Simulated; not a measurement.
# Ce4Cu4Sn4, r2SCAN: a self-consistent calculation at fixed positions

Program: an electronic-structure code (development build), plane waves with its own PAW datasets. The cell is a slab in vacuum. It was generated, and needn't be a real material.

## Input

Lengths are in Å, energies in eV and positions fractional. Keys for the starting density, mixing and convergence are left out.

```yaml
crystal:
  lattice:
    - [7.269894, 0.0, 0.0]
    - [0.01536, -8.94325, 0.0]
    - [0.0, 0.0, 20.17483753]
  atoms:
    - { symbol: Ce, position: [0.029198, 0.645674, 0.4365267] }
    - { symbol: Ce, position: [0.491883, 0.165492, 0.4213169] }
    - { symbol: Ce, position: [0.467281, 0.712154, 0.45366558] }
    - { symbol: Ce, position: [0.00653, 0.262387, 0.44554694] }
    - { symbol: Cu, position: [0.302316, 0.197596, 0.56739508] }
    - { symbol: Cu, position: [0.19371, 0.705032, 0.57642804] }
    - { symbol: Cu, position: [0.783745, 0.957125, 0.50505956] }
    - { symbol: Cu, position: [0.724011, 0.451129, 0.5028342] }
    - { symbol: Sn, position: [0.147942, 0.980561, 0.49371143] }
    - { symbol: Sn, position: [0.328625, 0.446602, 0.5017933] }
    - { symbol: Sn, position: [0.712419, 0.175836, 0.57180266] }
    - { symbol: Sn, position: [0.773343, 0.694243, 0.5786831] }
kpoints:
  mp_grid: { grid: [3, 2, 1], shift: [0.0, 0.5, 0.0] }
magnetization:
  spin_polarized: false
scf:
  occupations: { method: fermi_dirac }
  lower_state_search: standard
hamiltonian:
  pseudopotentials: { kind: paw }
  xc: r2scan
efield:
  axis: 3
  dipole_correction: true
basis:
  ecutwfc: 500
```

## Result

- Free energy: -77030.0210 eV per cell, -6419.1684 eV per atom (its zero depends on the PAW datasets)
- Energy extrapolated to zero smearing: -77029.4520 eV per cell
- Valence electrons: 180
- k-points at the start of the run: 3
- Spin: not polarised

Electrons near each atom are the smooth valence density's integral over a sphere (radii in Å: Ce 1.40, Cu 1.40, Sn 1.40). The spheres may overlap, only waves up to 11 Å⁻¹ are summed, and the values aren't ionic charges.

| Atom | Electrons |
|---|---|
| Ce 1 | 9.35 |
| Ce 2 | 9.26 |
| Ce 3 | 9.38 |
| Ce 4 | 9.37 |
| Cu 5 | 18.25 |
| Cu 6 | 18.11 |
| Cu 7 | 18.49 |
| Cu 8 | 18.43 |
| Sn 9 | 12.35 |
| Sn 10 | 12.47 |
| Sn 11 | 12.18 |
| Sn 12 | 12.12 |

Long-wave Fourier components of the smooth valence density, as its integral over the cell times exp(-iG·r), in electrons:

| h k l | d, Å | Re | Im |
|---|---|---|---|
| 0 0 1 | 20.175 | -167 | 12.4 |
| 0 0 2 | 10.087 | 133 | -22.0 |
| 0 1 0 | 8.943 | -1.47 | -3.50 |
| 0 1 1 | 8.176 | -1.90 | 4.71 |
| 0 1 -1 | 8.176 | 4.62 | 2.53 |
| 1 0 0 | 7.270 | 1.87 | 0.25 |
| 1 0 1 | 6.839 | -1.21 | -1.20 |
| 1 0 -1 | 6.839 | -2.70 | -1.40 |
| 0 0 3 | 6.725 | -87.9 | 26.6 |
| 0 1 2 | 6.692 | 3.64 | -6.13 |
| 0 1 -2 | 6.692 | -5.80 | -1.73 |
| 1 0 2 | 5.898 | 0.28 | 4.67 |
| 1 0 -2 | 5.898 | 3.95 | 4.11 |
| 1 1 0 | 5.646 | 5.08 | 19.0 |

This state isn't known to be the ground state.
